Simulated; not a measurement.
# S2I3Cs, r2SCAN: a self-consistent calculation at fixed positions

Program: an electronic-structure code (development build), plane waves with its own PAW datasets. The cell is a known structure type with other elements put in, at an estimated volume. It was generated, and needn't be a real material.

## Input

Lengths are in Å, energies in eV and positions fractional. Keys for the starting density, mixing and convergence are left out.

```yaml
crystal:
  lattice:
    - [7.052213, 0.0, 0.0]
    - [-3.526106, 6.107396, 0.0]
    - [0.0, 0.0, 5.78573]
  atoms:
    - { symbol: S, position: [0.6667, 0.3333, 0.293] }
    - { symbol: S, position: [0.3333, 0.6667, 0.707] }
    - { symbol: I, position: [0.5, 0.0, 0.0] }
    - { symbol: I, position: [0.0, 0.5, 0.0] }
    - { symbol: I, position: [0.5, 0.5, 0.0] }
    - { symbol: Cs, position: [0.0, 0.0, 0.5] }
kpoints:
  mp_grid: { grid: [3, 3, 3], shift: [0.0, 0.0, 0.0] }
magnetization:
  spin_polarized: false
scf:
  occupations: { method: tetrahedron }
  lower_state_search: "off"
hamiltonian:
  pseudopotentials: { kind: paw }
  xc: r2scan
basis:
  ecutwfc: 500
```

## Result

- Free energy: -30083.1367 eV per cell, -5013.8561 eV per atom (its zero depends on the PAW datasets)
- Valence electrons: 72
- k-points at the start of the run: 10
- Spin: not polarised

Electrons near each atom are the smooth valence density's integral over a sphere (radii in Å: S 1.32, I 1.40, Cs 1.40). The spheres may overlap, only waves up to 11 Å⁻¹ are summed, and the values aren't ionic charges.

| Atom | Electrons |
|---|---|
| S 1 | 5.19 |
| S 2 | 5.19 |
| I 3 | 15.05 |
| I 4 | 15.05 |
| I 5 | 15.05 |
| Cs 6 | 6.66 |

Long-wave Fourier components of the smooth valence density, as its integral over the cell times exp(-iG·r), in electrons:

| h k l | d, Å | Re | Im |
|---|---|---|---|
| 1 0 0 | 6.107 | -13.2 | 0.00 |
| 0 1 0 | 6.107 | -13.2 | 0.00 |
| 1 -1 0 | 6.107 | -13.2 | 0.00 |
| 0 0 1 | 5.786 | 34.6 | 0.00 |
| 0 1 1 | 4.200 | -22.8 | 0.00 |
| 0 1 -1 | 4.200 | -10.1 | 0.00 |
| 1 0 1 | 4.200 | -10.1 | 0.00 |
| 1 0 -1 | 4.200 | -22.8 | 0.00 |
| 1 -1 1 | 4.200 | -22.8 | 0.00 |
| 1 -1 -1 | 4.200 | -10.1 | 0.00 |
| 1 1 0 | 3.526 | -1.07 | 0.00 |
| 2 -1 0 | 3.526 | -1.07 | 0.00 |
| 1 -2 0 | 3.526 | -1.07 | 0.00 |
| 2 0 0 | 3.054 | 31.1 | 0.00 |

This state isn't known to be the ground state.
